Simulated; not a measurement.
# Pb2Re6Fe, a composed functional: a self-consistent calculation at fixed positions

Program: an electronic-structure code (development build), plane waves with its own PAW datasets. The cell is a known structure type with other elements put in, at an estimated volume. It was generated, and needn't be a real material.

## Input

Lengths are in Å, energies in eV and positions fractional. Keys for the starting density, mixing and convergence are left out.

```yaml
crystal:
  lattice:
    - [7.112246, 0.0, 0.0]
    - [-3.556123, 6.15939, 0.0]
    - [0.0, 0.0, 3.658845]
  atoms:
    - { symbol: Pb, position: [0.3333, 0.6667, 0.0] }
    - { symbol: Pb, position: [0.6667, 0.3333, 0.0] }
    - { symbol: Re, position: [0.242, 0.0, 0.0] }
    - { symbol: Re, position: [0.758, 0.758, 0.0] }
    - { symbol: Re, position: [0.0, 0.242, 0.0] }
    - { symbol: Re, position: [0.597, 0.0, 0.5] }
    - { symbol: Re, position: [0.403, 0.403, 0.5] }
    - { symbol: Re, position: [0.0, 0.597, 0.5] }
    - { symbol: Fe, position: [0.0, 0.0, 0.5] }
kpoints:
  mp_grid: { grid: [2, 2, 3], shift: [0, 0, 0] }
magnetization:
  spin_polarized: false
scf:
  occupations: { method: fermi_dirac }
hamiltonian:
  pseudopotentials: { kind: paw }
  xc:
    exchange: pbe
    correlation: pbe
    exx: [{ coeff: 0.195, omega: 0.616 }, { coeff: 0.123 }]
basis:
  ecutwfc: 420
```

## Result

The hybrid ran on the mesh above. Its free energy and density were then corrected to a 3×3×5 mesh, by adding the change that a PBE run showed between the two meshes.

- Free energy: -93487.4497 eV per cell, -10387.4944 eV per atom (its zero depends on the PAW datasets)
- Valence electrons: 134
- k-points at the start of the run: 6
- Spin: not polarised

Electrons near each atom are the smooth valence density's integral over a sphere (radii in Å: Pb 1.40, Re 1.40, Fe 1.40). The spheres may overlap, only waves up to 11 Å⁻¹ are summed, and the values aren't ionic charges.

| Atom | Electrons |
|---|---|
| Pb 1 | 12.49 |
| Pb 2 | 12.49 |
| Re 3 | 13.46 |
| Re 4 | 13.46 |
| Re 5 | 13.46 |
| Re 6 | 13.36 |
| Re 7 | 13.36 |
| Re 8 | 13.36 |
| Fe 9 | 16.29 |

Long-wave Fourier components of the smooth valence density, as its integral over the cell times exp(-iG·r), in electrons:

| h k l | d, Å | Re | Im |
|---|---|---|---|
| 0 1 0 | 6.159 | 8.83 | 0.00 |
| 1 0 0 | 6.159 | 8.83 | 0.00 |
| 1 -1 0 | 6.159 | 8.82 | 0.00 |
| 0 0 1 | 3.659 | 5.16 | 0.00 |
| 1 1 0 | 3.556 | 8.96 | 1.85 |
| 1 -2 0 | 3.556 | 8.96 | 1.85 |
| 2 -1 0 | 3.556 | 8.96 | -1.85 |
| 0 1 1 | 3.146 | -4.67 | 0.00 |
| 0 1 -1 | 3.146 | -4.67 | 0.00 |
| 1 0 1 | 3.146 | -4.67 | 0.00 |
| 1 0 -1 | 3.146 | -4.67 | 0.00 |
| 1 -1 1 | 3.146 | -4.68 | 0.00 |
| 1 -1 -1 | 3.146 | -4.68 | 0.00 |
| 0 2 0 | 3.080 | 9.75 | 0.00 |

This state isn't known to be the ground state.
